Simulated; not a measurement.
# Cl8Ag2Au2, r2SCAN: a self-consistent calculation at fixed positions

Program: an electronic-structure code (development build), plane waves with its own PAW datasets. The cell is a crystal's, with a point defect. It was generated, and needn't be a real material.

## Input

Lengths are in Å, energies in eV and positions fractional. Keys for the starting density, mixing and convergence are left out.

```yaml
crystal:
  lattice:
    - [-0.013103, 4.097633, -0.018839]
    - [3.077716, -2.083932, 5.501272]
    - [10.200559, 2.041684, -5.538892]
  atoms:
    - { symbol: Cl, position: [0.351939, 0.136991, 0.153603] }
    - { symbol: Cl, position: [0.869683, 0.390118, 0.330898] }
    - { symbol: Ag, position: [0.683606, 0.84075, 0.856272] }
    - { symbol: Cl, position: [0.270876, 0.62642, 0.653655] }
    - { symbol: Cl, position: [0.196577, 0.329757, 0.930299] }
    - { symbol: Cl, position: [0.295513, 0.168873, 0.576595] }
    - { symbol: Cl, position: [0.702982, 0.686322, 0.114777] }
    - { symbol: Cl, position: [0.674435, 0.852601, 0.400242] }
    - { symbol: Cl, position: [0.724265, 0.237568, 0.749151] }
    - { symbol: Ag, position: [0.276343, 0.790066, 0.229151] }
    - { symbol: Au, position: [0.047825, 0.999485, 0.998764] }
    - { symbol: Au, position: [0.47654, 0.491501, 0.50261] }
kpoints:
  mp_grid: { grid: [5, 3, 2], shift: [0.0, 0.0, 0.0] }
magnetization:
  spin_polarized: false
scf:
  occupations: { method: cold, width: 0.0168 }
  lower_state_search: "off"
hamiltonian:
  pseudopotentials: { kind: paw }
  xc: r2scan
total_charge: 2
basis:
  ecutwfc: 500
```

## Result

- Free energy: -50212.7608 eV per cell, -4184.3967 eV per atom (its zero depends on the PAW datasets)
- Energy extrapolated to zero smearing: -50212.7604 eV per cell
- Valence electrons: 130
- k-points at the start of the run: 16
- Spin: not polarised

Electrons near each atom are the smooth valence density's integral over a sphere (radii in Å: Cl 1.28, Ag 1.40, Au 1.40). The spheres may overlap, only waves up to 11 Å⁻¹ are summed, and the values aren't ionic charges.

| Atom | Electrons |
|---|---|
| Cl 1 | 6.12 |
| Cl 2 | 6.00 |
| Ag 3 | 17.77 |
| Cl 4 | 6.26 |
| Cl 5 | 6.11 |
| Cl 6 | 6.08 |
| Cl 7 | 6.19 |
| Cl 8 | 6.01 |
| Cl 9 | 5.86 |
| Ag 10 | 17.90 |
| Au 11 | 17.92 |
| Au 12 | 17.89 |

Long-wave Fourier components of the smooth valence density, as its integral over the cell times exp(-iG·r), in electrons:

| h k l | d, Å | Re | Im |
|---|---|---|---|
| 0 0 1 | 11.608 | 10.2 | -4.96 |
| 0 1 0 | 6.291 | 10.4 | 19.7 |
| 0 0 2 | 5.804 | 9.35 | 5.13 |
| 0 1 1 | 5.562 | 46.6 | 9.01 |
| 0 1 -1 | 5.500 | 24.2 | 8.34 |
| 0 1 2 | 4.295 | -8.77 | -8.93 |
| 0 1 -2 | 4.238 | 2.40 | -20.3 |
| 0 0 3 | 3.869 | -14.6 | 17.0 |
| 1 -1 0 | 3.858 | 22.3 | 10.1 |
| 1 -1 1 | 3.851 | -6.64 | 15.8 |
| 1 0 1 | 3.832 | 6.82 | 1.18 |
| 1 0 0 | 3.828 | -12.7 | -7.50 |
| 1 -1 -1 | 3.496 | 22.4 | -15.4 |
| 1 -1 2 | 3.482 | 27.7 | 4.39 |

This state isn't known to be the ground state.
